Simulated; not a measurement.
# Ge2Ca4, r2SCAN: a self-consistent calculation at fixed positions

Program: an electronic-structure code (development build), plane waves with its own PAW datasets. The cell is strained, with displaced atoms. It was generated, and needn't be a real material.

## Input

Lengths are in Å, energies in eV and positions fractional. Keys for the starting density, mixing and convergence are left out.

```yaml
crystal:
  lattice:
    - [2.762943, 4.751836, -0.000119]
    - [-2.775869, 4.759299, -0.00931]
    - [0.011969, -0.007089, 7.203039]
  atoms:
    - { symbol: Ge, position: [0.374457, 0.324681, 0.315007] }
    - { symbol: Ge, position: [0.627277, 0.718768, 0.783771] }
    - { symbol: Ca, position: [0.009235, 0.966304, 0.018818] }
    - { symbol: Ca, position: [0.011454, 0.963983, 0.522613] }
    - { symbol: Ca, position: [0.337677, 0.327152, 0.807786] }
    - { symbol: Ca, position: [0.651524, 0.697784, 0.282964] }
kpoints:
  mp_grid: { grid: [4, 4, 3], shift: [0.0, 0.0, 0.0] }
magnetization:
  spin_polarized: false
scf:
  occupations: { method: fermi_dirac }
  lower_state_search: "off"
hamiltonian:
  pseudopotentials: { kind: paw }
  xc: r2scan
basis:
  ecutwfc: 500
```

## Result

- Free energy: -15895.3939 eV per cell, -2649.2323 eV per atom (its zero depends on the PAW datasets)
- Energy extrapolated to zero smearing: -15895.3809 eV per cell
- Valence electrons: 68
- k-points at the start of the run: 26
- Spin: not polarised

Electrons near each atom are the smooth valence density's integral over a sphere (radii in Å: Ge 1.40, Ca 1.40). The spheres may overlap, only waves up to 11 Å⁻¹ are summed, and the values aren't ionic charges.

| Atom | Electrons |
|---|---|
| Ge 1 | 12.74 |
| Ge 2 | 12.75 |
| Ca 3 | 8.32 |
| Ca 4 | 8.31 |
| Ca 5 | 8.36 |
| Ca 6 | 8.37 |

Long-wave Fourier components of the smooth valence density, as the integral over the cell of the density times exp(-iG·r), in electrons:

| h k l | d, Å | Re | Im |
|---|---|---|---|
| 0 0 1 | 7.203 | -1.12 | 0.60 |
| 0 1 0 | 4.792 | 0.91 | 4.78 |
| 1 0 0 | 4.781 | -10.3 | -1.16 |
| 1 1 0 | 4.755 | -4.07 | 4.16 |
| 0 1 -1 | 3.997 | 9.09 | 0.90 |
| 1 0 1 | 3.987 | -3.37 | 2.09 |
| 0 1 1 | 3.983 | -7.22 | 4.64 |
| 1 0 -1 | 3.980 | 5.46 | 1.49 |
| 1 1 -1 | 3.972 | -8.36 | -0.79 |
| 1 1 1 | 3.965 | 7.63 | -5.20 |
| 0 0 2 | 3.602 | -15.5 | 15.7 |
| 0 1 -2 | 2.884 | 14.1 | 7.37 |
| 1 0 2 | 2.879 | 29.0 | -16.2 |
| 1 0 -2 | 2.874 | 22.6 | 10.6 |

This state isn't known to be the ground state.
